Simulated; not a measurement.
# PdRb2Cl6, PBE +U: a self-consistent calculation at fixed positions

Program: an electronic-structure code (development build), plane waves with its own PAW datasets. The cell matches entry 1010889 of the Crystallography Open Database, at 0.970 times its volume per atom.

## Input

Lengths are in Å, energies in eV and positions fractional. Keys for the starting density, mixing and convergence are left out.

```yaml
crystal:
  lattice:
    - [0.0, 4.94427446, 4.94427446]
    - [4.94427446, 0.0, 4.94427446]
    - [4.94427446, 4.94427446, 0.0]
  atoms:
    - { symbol: Pd, position: [0.0, 0.0, 0.0], spin: 1.0 }
    - { symbol: Rb, position: [0.25, 0.25, 0.25], spin: 0.0 }
    - { symbol: Rb, position: [0.75, 0.75, 0.75], spin: 0.0 }
    - { symbol: Cl, position: [0.76, 0.24, 0.24], spin: 0.0 }
    - { symbol: Cl, position: [0.24, 0.76, 0.24], spin: 0.0 }
    - { symbol: Cl, position: [0.24, 0.76, 0.76], spin: 0.0 }
    - { symbol: Cl, position: [0.76, 0.24, 0.76], spin: 0.0 }
    - { symbol: Cl, position: [0.24, 0.24, 0.76], spin: 0.0 }
    - { symbol: Cl, position: [0.76, 0.76, 0.24], spin: 0.0 }
kpoints:
  mp_grid: { grid: [3, 3, 3], shift: [0.0, 0.0, 0.0] }
magnetization:
  spin_polarized: true
scf:
  occupations: { method: fermi_dirac, width: 0.0662 }
hamiltonian:
  pseudopotentials: { kind: paw }
  xc: pbe
  hubbard:
    projectors: all-electron-ortho-atomic
    sites: [{ species: Pd, l: d, u_eff: 3.71 }]
total_charge: 2
basis:
  ecutwfc: 420
```

## Result

- Free energy: -19998.3405 eV per cell, -2222.0378 eV per atom (its zero depends on the PAW datasets)
- Energy extrapolated to zero smearing: -19998.2527 eV per cell
- Valence electrons: 76
- k-points at the start of the run: 4
- Spin: collinear
- Total spin moment of the cell: about -1.6 μB

Electrons near each atom are the smooth valence density's integral over a sphere (radii in Å: Pd 1.40, Rb 1.40, Cl 1.28). The spheres may overlap, only waves up to 11 Å⁻¹ are summed, and the values aren't ionic charges. The spin moments are the program's own, from other spheres that don't overlap.

| Atom | Electrons | Spin moment, μB |
|---|---|---|
| Pd 1 | 17.28 | 0.02 |
| Rb 2 | 7.42 | 0.00 |
| Rb 3 | 7.42 | 0.00 |
| Cl 4 | 5.98 | -0.20 |
| Cl 5 | 5.98 | -0.20 |
| Cl 6 | 5.98 | -0.20 |
| Cl 7 | 5.98 | -0.20 |
| Cl 8 | 5.98 | -0.20 |
| Cl 9 | 5.98 | -0.20 |

Eigenvalues of the Hubbard occupation matrices (spin up; spin down):

- Pd 1 4d: 0.67 0.67 0.99 0.99 0.99; 0.66 0.66 0.99 0.99 0.99

Long-wave Fourier components of the smooth valence density, as its integral over the cell times exp(-iG·r), in electrons:

| h k l | d, Å | Re | Im |
|---|---|---|---|
| 0 0 1 | 5.709 | 17.8 | 0.00 |
| 0 1 0 | 5.709 | 17.8 | 0.00 |
| 1 0 0 | 5.709 | 17.8 | 0.00 |
| 1 1 1 | 5.709 | 17.8 | 0.00 |
| 0 1 1 | 4.944 | 12.7 | 0.00 |
| 1 0 1 | 4.944 | 12.7 | 0.00 |
| 1 1 0 | 4.944 | 12.7 | 0.00 |
| 0 1 -1 | 3.496 | 14.4 | 0.00 |
| 1 0 -1 | 3.496 | 14.4 | 0.00 |
| 1 1 2 | 3.496 | 14.4 | 0.00 |
| 1 2 1 | 3.496 | 14.4 | 0.00 |
| 1 -1 0 | 3.496 | 14.4 | 0.00 |
| 2 1 1 | 3.496 | 14.4 | 0.00 |
| 0 1 2 | 2.982 | 11.0 | 0.00 |

This state isn't known to be the ground state.
